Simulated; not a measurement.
# Gd2Pd2K2O6, PBE: a self-consistent calculation at fixed positions

Program: an electronic-structure code (development build), plane waves with its own PAW datasets. The cell is strained, with displaced atoms. It was generated, and needn't be a real material.

## Input

Lengths are in Å, energies in eV and positions fractional. Keys for the starting density, mixing and convergence are left out.

```yaml
crystal:
  lattice:
    - [-0.021562, 4.035769, 0.099475]
    - [6.746859, -2.053791, -0.036411]
    - [1.872636, -0.190456, -7.227681]
  atoms:
    - { symbol: Gd, position: [0.678091, 0.303913, 0.918687] }
    - { symbol: Gd, position: [0.324825, 0.704433, 0.088152] }
    - { symbol: Pd, position: [0.036967, 0.986203, 0.204187] }
    - { symbol: Pd, position: [0.023029, 0.984168, 0.74933] }
    - { symbol: K, position: [0.388961, 0.722846, 0.565299] }
    - { symbol: K, position: [0.65352, 0.288905, 0.426808] }
    - { symbol: O, position: [0.847763, 0.634463, 0.859205] }
    - { symbol: O, position: [0.151173, 0.344074, 0.132279] }
    - { symbol: O, position: [0.515223, 0.018434, 0.82132] }
    - { symbol: O, position: [0.496235, 0.067766, 0.170804] }
    - { symbol: O, position: [0.14517, 0.290677, 0.709165] }
    - { symbol: O, position: [0.834406, 0.693454, 0.290925] }
kpoints:
  mp_grid: { grid: [5, 3, 3], shift: [0.0, 0.0, 0.5] }
magnetization:
  spin_polarized: false
scf:
  occupations: { method: fermi_dirac }
  lower_state_search: "off"
hamiltonian:
  pseudopotentials: { kind: paw }
  xc: pbe
basis:
  ecutwfc: 420
```

## Result

- Free energy: -39081.1897 eV per cell, -3256.7658 eV per atom (its zero depends on the PAW datasets)
- Energy extrapolated to zero smearing: -39080.3875 eV per cell
- Valence electrons: 126
- k-points at the start of the run: 23
- Spin: not polarised

Electrons near each atom are the smooth valence density's integral over a sphere (radii in Å: Gd 1.40, Pd 1.40, K 1.40, O 0.95). The spheres may overlap, only waves up to 11 Å⁻¹ are summed, and the values aren't ionic charges.

| Atom | Electrons |
|---|---|
| Gd 1 | 15.98 |
| Gd 2 | 15.76 |
| Pd 3 | 17.81 |
| Pd 4 | 17.36 |
| K 5 | 7.86 |
| K 6 | 7.88 |
| O 7 | 5.58 |
| O 8 | 5.54 |
| O 9 | 5.63 |
| O 10 | 5.75 |
| O 11 | 5.56 |
| O 12 | 5.62 |

Long-wave Fourier components of the smooth valence density, as its integral over the cell times exp(-iG·r), in electrons:

| h k l | d, Å | Re | Im |
|---|---|---|---|
| 0 0 1 | 7.225 | 27.7 | 0.11 |
| 0 1 0 | 6.524 | 19.9 | -0.37 |
| 0 1 1 | 5.582 | 10.7 | -0.57 |
| 0 1 -1 | 4.335 | -8.93 | -2.78 |
| 1 0 0 | 3.854 | 8.96 | -3.08 |
| 1 -1 0 | 3.850 | 0.71 | -9.64 |
| 0 0 2 | 3.612 | -20.6 | -7.74 |
| 1 -1 -1 | 3.582 | -10.8 | -4.01 |
| 0 1 2 | 3.557 | -15.2 | -9.77 |
| 1 0 1 | 3.438 | -7.51 | -0.22 |
| 1 0 -1 | 3.365 | 5.92 | -2.59 |
| 0 2 1 | 3.296 | -5.05 | 2.02 |
| 0 2 0 | 3.262 | -6.36 | 0.64 |
| 1 -1 1 | 3.239 | -7.18 | -2.35 |

This state isn't known to be the ground state.
